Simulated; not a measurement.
# Br2OBa4, a composed functional: a self-consistent calculation at fixed positions

Program: an electronic-structure code (development build), plane waves with its own PAW datasets. The cell is a known structure type with other elements put in, at an estimated volume. It was generated, and needn't be a real material.

## Input

Lengths are in Å, energies in eV and positions fractional. Keys for the starting density, mixing and convergence are left out.

```yaml
crystal:
  lattice:
    - [0.0, 5.255116, 0.0]
    - [5.255116, 0.0, 0.0]
    - [2.627558, 2.627558, -8.325749]
  atoms:
    - { symbol: Br, position: [0.35614, 0.35614, 0.28772] }
    - { symbol: Br, position: [0.64386, 0.64386, 0.71228] }
    - { symbol: O, position: [0.0, 0.0, 0.0] }
    - { symbol: Ba, position: [0.15489, 0.15489, 0.69022] }
    - { symbol: Ba, position: [0.84511, 0.84511, 0.30978] }
    - { symbol: Ba, position: [0.5, 0.0, 0.0] }
    - { symbol: Ba, position: [0.0, 0.5, 0.0] }
kpoints:
  mp_grid: { grid: [2, 2, 1], shift: [0, 0, 0] }
magnetization:
  spin_polarized: false
scf:
  occupations: { method: fermi_dirac }
hamiltonian:
  pseudopotentials: { kind: paw }
  xc: { preset: r2scan0, exx: 0.376 }
basis:
  ecutwfc: 500
```

## Result

The hybrid ran on the mesh above. Its free energy and density were then corrected to a 4×4×2 mesh, by adding the change that an r2SCAN run showed between the two meshes.

- Free energy: -30018.2881 eV per cell, -4288.3269 eV per atom (its zero depends on the PAW datasets)
- Valence electrons: 60
- k-points at the start of the run: 3
- Spin: not polarised

Electrons near each atom are the smooth valence density's integral over a sphere (radii in Å: Br 1.40, O 0.95, Ba 1.40). The spheres may overlap, only waves up to 11 Å⁻¹ are summed, and the values aren't ionic charges.

| Atom | Electrons |
|---|---|
| Br 1 | 6.09 |
| Br 2 | 6.09 |
| O 3 | 5.73 |
| Ba 4 | 7.38 |
| Ba 5 | 7.38 |
| Ba 6 | 7.48 |
| Ba 7 | 7.48 |

Long-wave Fourier components of the smooth valence density, as its integral over the cell times exp(-iG·r), in electrons:

| h k l | d, Å | Re | Im |
|---|---|---|---|
| 0 0 1 | 8.326 | 13.6 | 0.00 |
| 0 1 0 | 5.011 | 6.49 | 0.00 |
| 0 1 1 | 5.011 | 6.50 | 0.00 |
| 1 0 0 | 5.011 | 6.49 | 0.00 |
| 1 0 1 | 5.011 | 6.50 | 0.00 |
| 0 0 2 | 4.163 | 0.57 | 0.00 |
| 0 1 2 | 3.816 | 3.20 | 0.00 |
| 0 1 -1 | 3.816 | 3.20 | 0.00 |
| 1 0 2 | 3.816 | 3.20 | 0.00 |
| 1 0 -1 | 3.816 | 3.20 | 0.00 |
| 1 1 1 | 3.716 | 13.0 | 0.00 |
| 1 -1 0 | 3.716 | 12.9 | 0.00 |
| 1 1 0 | 3.393 | -7.97 | 0.00 |
| 1 1 2 | 3.393 | -7.96 | 0.00 |

This state isn't known to be the ground state.
